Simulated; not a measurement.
# Ru2V2, a composed functional: a self-consistent calculation at fixed positions

Program: an electronic-structure code (development build), plane waves with its own PAW datasets. The cell is a known structure type with other elements put in, at an estimated volume. It was generated, and needn't be a real material.

## Input

Lengths are in Å, energies in eV and positions fractional. Keys for the starting density, mixing and convergence are left out.

```yaml
crystal:
  lattice:
    - [2.906057, 3.390317, 0.0]
    - [2.906057, -3.390317, 0.0]
    - [0.0, 0.0, -2.806195]
  atoms:
    - { symbol: Ru, position: [0.22, 0.78, 0.5] }
    - { symbol: Ru, position: [0.78, 0.22, 0.5] }
    - { symbol: V, position: [0.28, 0.28, 0.0] }
    - { symbol: V, position: [0.72, 0.72, 0.0] }
kpoints:
  mp_grid: { grid: [4, 4, 6], shift: [0.5, 0.5, 0.0] }
magnetization:
  spin_polarized: false
scf:
  occupations: { method: fermi_dirac }
  lower_state_search: "off"
hamiltonian:
  pseudopotentials: { kind: paw }
  xc: { exchange: r2scan, correlation: pbesol }
basis:
  ecutwfc: 500
```

## Result

- Free energy: -17638.6408 eV per cell, -4409.6602 eV per atom (its zero depends on the PAW datasets)
- Energy extrapolated to zero smearing: -17638.5507 eV per cell
- Valence electrons: 58
- k-points at the start of the run: 24
- Spin: not polarised

Electrons near each atom are the smooth valence density's integral over a sphere (radii in Å: Ru 1.40, V 1.40). The spheres may overlap, only waves up to 11 Å⁻¹ are summed, and the values aren't ionic charges.

| Atom | Electrons |
|---|---|
| Ru 1 | 15.38 |
| Ru 2 | 15.38 |
| V 3 | 12.45 |
| V 4 | 12.45 |

Long-wave Fourier components of the smooth valence density, as the integral over the cell of the density times exp(-iG·r), in electrons:

| h k l | d, Å | Re | Im |
|---|---|---|---|
| 0 1 0 | 4.413 | 0.81 | 0.00 |
| 1 0 0 | 4.413 | 0.81 | 0.00 |
| 1 -1 0 | 3.390 | -1.84 | 0.00 |
| 1 1 0 | 2.906 | 3.71 | 0.00 |
| 0 0 1 | 2.806 | -2.35 | 0.00 |
| 0 1 1 | 2.368 | -5.30 | 0.00 |
| 0 1 -1 | 2.368 | -5.30 | 0.00 |
| 1 0 1 | 2.368 | -5.30 | 0.00 |
| 1 0 -1 | 2.368 | -5.30 | 0.00 |
| 0 2 0 | 2.206 | -24.2 | 0.00 |
| 2 0 0 | 2.206 | -24.2 | 0.00 |
| 1 -1 1 | 2.162 | 24.4 | 0.00 |
| 1 -1 -1 | 2.162 | 24.4 | 0.00 |
| 1 -2 0 | 2.107 | -8.93 | 0.00 |

This state isn't known to be the ground state.
